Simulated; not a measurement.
# Si8Tb4Ca4, PBE: a self-consistent calculation at fixed positions

Program: an electronic-structure code (development build), plane waves with its own PAW datasets. The cell is a known structure type with other elements put in, then strained and with its atoms displaced. It was generated, and needn't be a real material.

## Input

Lengths are in Å, energies in eV and positions fractional. Keys for the starting density, mixing and convergence are left out.

```yaml
crystal:
  lattice:
    - [8.555938, -0.021227, 0.003557]
    - [-0.010108, 3.980728, -0.133692]
    - [0.004765, -0.376097, 11.541852]
  atoms:
    - { symbol: Si, position: [0.236782, 0.244057, 0.433975] }
    - { symbol: Si, position: [0.268682, 0.752315, 0.927474] }
    - { symbol: Si, position: [0.732293, 0.260949, 0.071556] }
    - { symbol: Si, position: [0.768225, 0.745986, 0.564855] }
    - { symbol: Tb, position: [0.997689, 0.238197, 0.614664] }
    - { symbol: Tb, position: [0.503094, 0.740428, 0.116689] }
    - { symbol: Tb, position: [0.498354, 0.242692, 0.88912] }
    - { symbol: Tb, position: [0.000955, 0.777541, 0.384704] }
    - { symbol: Si, position: [0.669592, 0.239408, 0.676593] }
    - { symbol: Si, position: [0.83517, 0.743067, 0.173227] }
    - { symbol: Si, position: [0.161098, 0.264733, 0.826019] }
    - { symbol: Si, position: [0.332607, 0.744875, 0.323711] }
    - { symbol: Ca, position: [0.132941, 0.262345, 0.135732] }
    - { symbol: Ca, position: [0.365712, 0.73864, 0.638407] }
    - { symbol: Ca, position: [0.639746, 0.258379, 0.356755] }
    - { symbol: Ca, position: [0.864181, 0.740151, 0.86717] }
kpoints:
  mp_grid: { grid: [2, 5, 2], shift: [0.0, 0.5, 0.0] }
magnetization:
  spin_polarized: false
scf:
  occupations: { method: fermi_dirac }
  lower_state_search: "off"
hamiltonian:
  pseudopotentials: { kind: paw }
  xc: pbe
basis:
  ecutwfc: 420
```

## Result

- Free energy: -52115.3580 eV per cell, -3257.2099 eV per atom (its zero depends on the PAW datasets)
- Energy extrapolated to zero smearing: -52113.7078 eV per cell
- Valence electrons: 148
- k-points at the start of the run: 12
- Spin: not polarised

Electrons near each atom are the smooth valence density's integral over a sphere (radii in Å: Si 1.40, Tb 1.40, Ca 1.40). The spheres may overlap, only waves up to 11 Å⁻¹ are summed, and the values aren't ionic charges.

| Atom | Electrons |
|---|---|
| Si 1 | 3.34 |
| Si 2 | 3.37 |
| Si 3 | 3.40 |
| Si 4 | 3.34 |
| Tb 5 | 17.01 |
| Tb 6 | 17.02 |
| Tb 7 | 17.00 |
| Tb 8 | 17.01 |
| Si 9 | 3.27 |
| Si 10 | 3.34 |
| Si 11 | 3.30 |
| Si 12 | 3.29 |
| Ca 13 | 8.37 |
| Ca 14 | 8.37 |
| Ca 15 | 8.38 |
| Ca 16 | 8.38 |

Long-wave Fourier components of the smooth valence density, as its integral over the cell times exp(-iG·r), in electrons:

| h k l | d, Å | Re | Im |
|---|---|---|---|
| 0 0 1 | 11.523 | 0.75 | -0.85 |
| 1 0 0 | 8.556 | 0.33 | 0.69 |
| 1 0 1 | 6.871 | -33.9 | 0.54 |
| 1 0 -1 | 6.867 | -35.3 | -0.09 |
| 0 0 2 | 5.761 | 4.21 | -0.17 |
| 1 0 2 | 4.780 | -6.89 | 0.15 |
| 1 0 -2 | 4.778 | 7.50 | -0.41 |
| 2 0 0 | 4.278 | 41.3 | 0.18 |
| 2 0 1 | 4.011 | -15.7 | -0.80 |
| 2 0 -1 | 4.010 | 16.8 | -0.45 |
| 0 1 0 | 3.974 | 1.13 | -0.17 |
| 0 0 3 | 3.841 | 0.88 | 1.71 |
| 0 1 -1 | 3.836 | -22.5 | -0.40 |
| 0 1 1 | 3.683 | 16.0 | -0.06 |

This state isn't known to be the ground state.
